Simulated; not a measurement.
# Se4CrV2, r2SCAN: a self-consistent calculation at fixed positions

Program: an electronic-structure code (development build), plane waves with its own PAW datasets. The cell is a known structure type with other elements put in, then strained and with its atoms displaced. It was generated, and needn't be a real material.

## Input

Lengths are in Å, energies in eV and positions fractional. Keys for the starting density, mixing and convergence are left out.

```yaml
crystal:
  lattice:
    - [-0.017295, 3.42799, 0.009307]
    - [3.949256, -1.719049, 5.412491]
    - [3.050911, -0.0298, -5.443085]
  atoms:
    - { symbol: Se, position: [0.644713, 0.267437, 0.974892] }
    - { symbol: Se, position: [0.355505, 0.721353, 0.022165] }
    - { symbol: Cr, position: [0.006301, 0.999854, 0.998366] }
    - { symbol: Se, position: [0.889916, 0.802389, 0.552894] }
    - { symbol: Se, position: [0.104354, 0.192373, 0.437526] }
    - { symbol: V, position: [0.278648, 0.518719, 0.323541] }
    - { symbol: V, position: [0.743459, 0.483219, 0.679787] }
kpoints:
  mp_grid: { grid: [6, 3, 3], shift: [0.0, 0.5, 0.0] }
magnetization:
  spin_polarized: false
scf:
  occupations: { method: fermi_dirac }
  lower_state_search: "off"
hamiltonian:
  pseudopotentials: { kind: paw }
  xc: r2scan
basis:
  ecutwfc: 500
```

## Result

- Free energy: -31133.1957 eV per cell, -4447.5994 eV per atom (its zero depends on the PAW datasets)
- Energy extrapolated to zero smearing: -31133.0918 eV per cell
- Valence electrons: 104
- k-points at the start of the run: 28
- Spin: not polarised

Electrons near each atom are the smooth valence density's integral over a sphere (radii in Å: Se 1.40, Cr 1.40, V 1.40). The spheres may overlap, only waves up to 11 Å⁻¹ are summed, and the values aren't ionic charges.

| Atom | Electrons |
|---|---|
| Se 1 | 15.13 |
| Se 2 | 15.13 |
| Cr 3 | 13.37 |
| Se 4 | 15.18 |
| Se 5 | 15.16 |
| V 6 | 12.08 |
| V 7 | 12.06 |

Long-wave Fourier components of the smooth valence density, as the integral over the cell of the density times exp(-iG·r), in electrons:

| h k l | d, Å | Re | Im |
|---|---|---|---|
| 0 1 0 | 6.086 | -4.61 | 0.16 |
| 0 0 1 | 5.669 | 3.95 | -0.31 |
| 0 1 -1 | 5.432 | 12.0 | -0.30 |
| 0 1 1 | 3.485 | 4.72 | -0.77 |
| 0 2 -1 | 3.321 | 6.85 | -1.30 |
| 1 -1 0 | 3.305 | 13.6 | 0.20 |
| 1 0 0 | 3.294 | 11.7 | 0.07 |
| 0 1 -2 | 3.115 | 3.59 | 0.20 |
| 0 2 0 | 3.043 | -12.3 | -2.26 |
| 1 0 -1 | 3.015 | 3.19 | -1.16 |
| 1 -1 1 | 2.992 | -1.64 | -1.47 |
| 0 0 2 | 2.834 | 34.9 | 1.71 |
| 1 -1 -1 | 2.736 | -41.3 | 1.59 |
| 0 2 -2 | 2.716 | -40.3 | -0.60 |

This state isn't known to be the ground state. Spin polarisation was switched off, and a magnetic state may lie much lower.
